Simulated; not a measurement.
# VF3K, PBE +U with spin-orbit coupling: a self-consistent calculation at fixed positions

Program: an electronic-structure code (development build), plane waves with its own PAW datasets. The cell is strained, with displaced atoms. It was generated, and needn't be a real material.

## Input

Lengths are in Å, energies in eV and positions fractional. Keys for the starting density, mixing and convergence are left out.

```yaml
crystal:
  lattice:
    - [4.186324, 0.001074, 0.00024]
    - [0.001074, 4.205083, 0.00108]
    - [0.00024, 0.00108, 4.179679]
  atoms:
    - { symbol: V, position: [0.48692, 0.501234, 0.500902], spin: 2, spin_axis: [6.0e-05, 0.00026, 1.0] }
    - { symbol: F, position: [0.521267, 0.490414, 0.051243] }
    - { symbol: F, position: [0.036564, 0.494093, 0.485536] }
    - { symbol: F, position: [0.527539, 0.968927, 0.433422] }
    - { symbol: K, position: [0.979711, 0.013357, 0.963622] }
kpoints:
  mp_grid: { grid: [4, 4, 4], shift: [0.0, 0.5, 0.5] }
magnetization:
  noncollinear: true
  spin_orbit: true
scf:
  occupations: { method: fermi_dirac }
hamiltonian:
  pseudopotentials: { kind: paw_fr }
  xc: pbe
  hubbard:
    projectors: all-electron-ortho-atomic
    sites: [{ species: V, l: d, u_eff: 6.24 }]
basis:
  ecutwfc: 420
```

## Result

- Free energy: -6877.9302 eV per cell, -1375.5860 eV per atom (its zero depends on the PAW datasets)
- Energy extrapolated to zero smearing: -6877.9302 eV per cell
- Valence electrons: 43
- k-points at the start of the run: 64
- Spin: spinor wavefunctions
- Total spin moment of the cell: about (0.0, 0.0, 3.0) μB

Electrons near each atom are the smooth valence density's integral over a sphere (radii in Å: V 1.40, F 0.96, K 1.40). The spheres may overlap, only waves up to 11 Å⁻¹ are summed, and the values aren't ionic charges. The spin moments are the program's own, under a smooth weight round each atom that overlaps its neighbours', so an atom can show some of a neighbour's spin and they needn't add up to the total.

| Atom | Electrons | Spin moment (x, y, z), μB |
|---|---|---|
| V 1 | 12.51 | 0.00, 0.00, 2.44 |
| F 2 | 6.77 | 0.00, 0.00, 0.24 |
| F 3 | 6.77 | 0.00, 0.00, 0.25 |
| F 4 | 6.75 | 0.00, 0.00, 0.19 |
| K 5 | 7.82 | 0.00, 0.00, 0.01 |

Eigenvalues of the Hubbard occupation matrices (spin and orbital together):

- V 1 3d: 0.03 0.03 0.04 0.08 0.09 0.10 0.11 0.99 0.99 1.00

Long-wave Fourier components of the smooth valence density, as its integral over the cell times exp(-iG·r), in electrons:

| h k l | d, Å | Re | Im |
|---|---|---|---|
| 0 1 0 | 4.205 | -9.99 | 0.15 |
| 1 0 0 | 4.186 | -9.89 | 0.49 |
| 0 0 1 | 4.180 | -9.78 | -3.63 |
| 1 1 0 | 2.967 | 7.86 | 1.37 |
| 1 -1 0 | 2.966 | 8.11 | 4.20 |
| 0 1 1 | 2.965 | 8.88 | -0.45 |
| 0 1 -1 | 2.964 | 8.06 | -2.69 |
| 1 0 1 | 2.958 | 7.87 | 6.92 |
| 1 0 -1 | 2.958 | 7.16 | -2.13 |
| 1 1 1 | 2.420 | 10.3 | 0.28 |
| 1 -1 -1 | 2.419 | 9.56 | -5.25 |
| 1 1 -1 | 2.419 | 10.5 | -3.33 |
| 1 -1 1 | 2.418 | 10.2 | -1.91 |
| 0 2 0 | 2.103 | 21.7 | 1.82 |

This state isn't known to be the ground state.
